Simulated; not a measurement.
# F6CoRb2, r2SCAN: a self-consistent calculation at fixed positions

Program: an electronic-structure code (development build), plane waves with its own PAW datasets. The cell is a crystal's, with a point defect. It was generated, and needn't be a real material.

## Input

Lengths are in Å, energies in eV and positions fractional. Keys for the starting density, mixing and convergence are left out.

```yaml
crystal:
  lattice:
    - [0.082215, 4.216464, 4.265819]
    - [4.134654, -0.030877, 4.378911]
    - [4.144261, 4.339163, -0.040484]
  atoms:
    - { symbol: F, position: [0.828962, 0.179408, 0.199158] }
    - { symbol: F, position: [0.193336, 0.800243, 0.221251] }
    - { symbol: F, position: [0.191652, 0.806443, 0.808903] }
    - { symbol: F, position: [0.799291, 0.184186, 0.812405] }
    - { symbol: Co, position: [0.179666, 0.218922, 0.821814] }
    - { symbol: F, position: [0.796553, 0.832337, 0.184604] }
    - { symbol: Rb, position: [0.279129, 0.239363, 0.239153] }
    - { symbol: Rb, position: [0.750225, 0.750679, 0.746868] }
    - { symbol: F, position: [0.991392, 0.00926, 0.997996] }
kpoints:
  mp_grid: { grid: [4, 4, 4], shift: [0.0, 0.0, 0.5] }
magnetization:
  spin_polarized: false
scf:
  occupations: { method: fermi_dirac }
  lower_state_search: "off"
hamiltonian:
  pseudopotentials: { kind: paw }
  xc: r2scan
basis:
  ecutwfc: 500
```

## Result

- Free energy: -16529.6251 eV per cell, -1836.6250 eV per atom (its zero depends on the PAW datasets)
- Energy extrapolated to zero smearing: -16529.4793 eV per cell
- Valence electrons: 77
- k-points at the start of the run: 32
- Spin: not polarised

Electrons near each atom are the smooth valence density's integral over a sphere (radii in Å: F 0.96, Co 1.39, Rb 1.40). The spheres may overlap, only waves up to 11 Å⁻¹ are summed, and the values aren't ionic charges.

| Atom | Electrons |
|---|---|
| F 1 | 6.70 |
| F 2 | 6.68 |
| F 3 | 6.64 |
| F 4 | 6.71 |
| Co 5 | 16.61 |
| F 6 | 6.72 |
| Rb 7 | 7.47 |
| Rb 8 | 7.47 |
| F 9 | 6.88 |

Long-wave Fourier components of the smooth valence density, as its integral over the cell times exp(-iG·r), in electrons:

| h k l | d, Å | Re | Im |
|---|---|---|---|
| 0 0 1 | 4.960 | 23.5 | 6.86 |
| 0 1 0 | 4.944 | 22.3 | -8.58 |
| 1 1 1 | 4.904 | 19.0 | -8.72 |
| 1 0 0 | 4.776 | 22.6 | -6.94 |
| 1 1 0 | 4.340 | 3.39 | -2.77 |
| 1 0 1 | 4.290 | 16.7 | 1.28 |
| 0 1 1 | 4.097 | 17.8 | -6.23 |
| 0 1 -1 | 3.107 | 2.34 | -4.43 |
| 1 2 1 | 3.006 | 1.08 | -0.35 |
| 2 1 1 | 2.998 | 0.28 | -5.71 |
| 1 1 2 | 2.997 | 13.1 | -1.00 |
| 1 0 -1 | 2.953 | 4.21 | -5.58 |
| 1 -1 0 | 2.931 | 14.7 | 4.79 |
| 1 2 0 | 2.634 | -1.44 | 6.88 |

This state isn't known to be the ground state.
